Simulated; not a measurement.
# Hg2IDyO4, a composed functional: a self-consistent calculation at fixed positions

Program: an electronic-structure code (development build), plane waves with its own PAW datasets. The cell is a known structure type with other elements put in, at an estimated volume. It was generated, and needn't be a real material.

## Input

Lengths are in Å, energies in eV and positions fractional. Keys for the starting density, mixing and convergence are left out.

```yaml
crystal:
  lattice:
    - [3.825422, 0.0, 0.0]
    - [0.0, 3.825422, 0.0]
    - [0.0, 0.0, 9.364983]
  atoms:
    - { symbol: Hg, position: [0.5, 0.5, 0.7409] }
    - { symbol: Hg, position: [0.5, 0.5, 0.2591] }
    - { symbol: I, position: [0.0, 0.0, 0.5] }
    - { symbol: Dy, position: [0.0, 0.0, 0.0] }
    - { symbol: O, position: [0.5, 0.0, 0.857] }
    - { symbol: O, position: [0.0, 0.5, 0.857] }
    - { symbol: O, position: [0.5, 0.0, 0.143] }
    - { symbol: O, position: [0.0, 0.5, 0.143] }
kpoints:
  mp_grid: { grid: [5, 5, 2], shift: [0.5, 0.5, 0.0] }
magnetization:
  spin_polarized: false
scf:
  occupations: { method: fermi_dirac }
  lower_state_search: "off"
hamiltonian:
  pseudopotentials: { kind: paw }
  xc: { exchange: { pbe: 0.76, rpbe: 0.24 }, correlation: pbe }
basis:
  ecutwfc: 420
```

## Result

- Free energy: -48021.7031 eV per cell, -6002.7129 eV per atom (its zero depends on the PAW datasets)
- Energy extrapolated to zero smearing: -48021.3477 eV per cell
- Valence electrons: 101
- k-points at the start of the run: 12
- Spin: not polarised

Electrons near each atom are the smooth valence density's integral over a sphere (radii in Å: Hg 1.40, I 1.40, Dy 1.40, O 0.95). The spheres may overlap, only waves up to 11 Å⁻¹ are summed, and the values aren't ionic charges.

| Atom | Electrons |
|---|---|
| Hg 1 | 18.57 |
| Hg 2 | 18.57 |
| I 3 | 15.02 |
| Dy 4 | 17.96 |
| O 5 | 5.59 |
| O 6 | 5.59 |
| O 7 | 5.59 |
| O 8 | 5.59 |

Long-wave Fourier components of the smooth valence density, as its integral over the cell times exp(-iG·r), in electrons:

| h k l | d, Å | Re | Im |
|---|---|---|---|
| 0 0 1 | 9.365 | 15.2 | 0.00 |
| 0 0 2 | 4.683 | -7.51 | 0.00 |
| 0 1 0 | 3.825 | -2.59 | 0.00 |
| 1 0 0 | 3.825 | -2.59 | 0.00 |
| 0 1 1 | 3.541 | 4.18 | 0.00 |
| 0 1 -1 | 3.541 | 4.18 | 0.00 |
| 1 0 1 | 3.541 | 4.18 | 0.00 |
| 1 0 -1 | 3.541 | 4.18 | 0.00 |
| 0 0 3 | 3.122 | -9.56 | 0.00 |
| 0 1 2 | 2.962 | 47.0 | 0.00 |
| 0 1 -2 | 2.962 | 47.0 | 0.00 |
| 1 0 2 | 2.962 | 47.0 | 0.00 |
| 1 0 -2 | 2.962 | 47.0 | 0.00 |
| 1 1 0 | 2.705 | 26.9 | 0.00 |

This state isn't known to be the ground state.
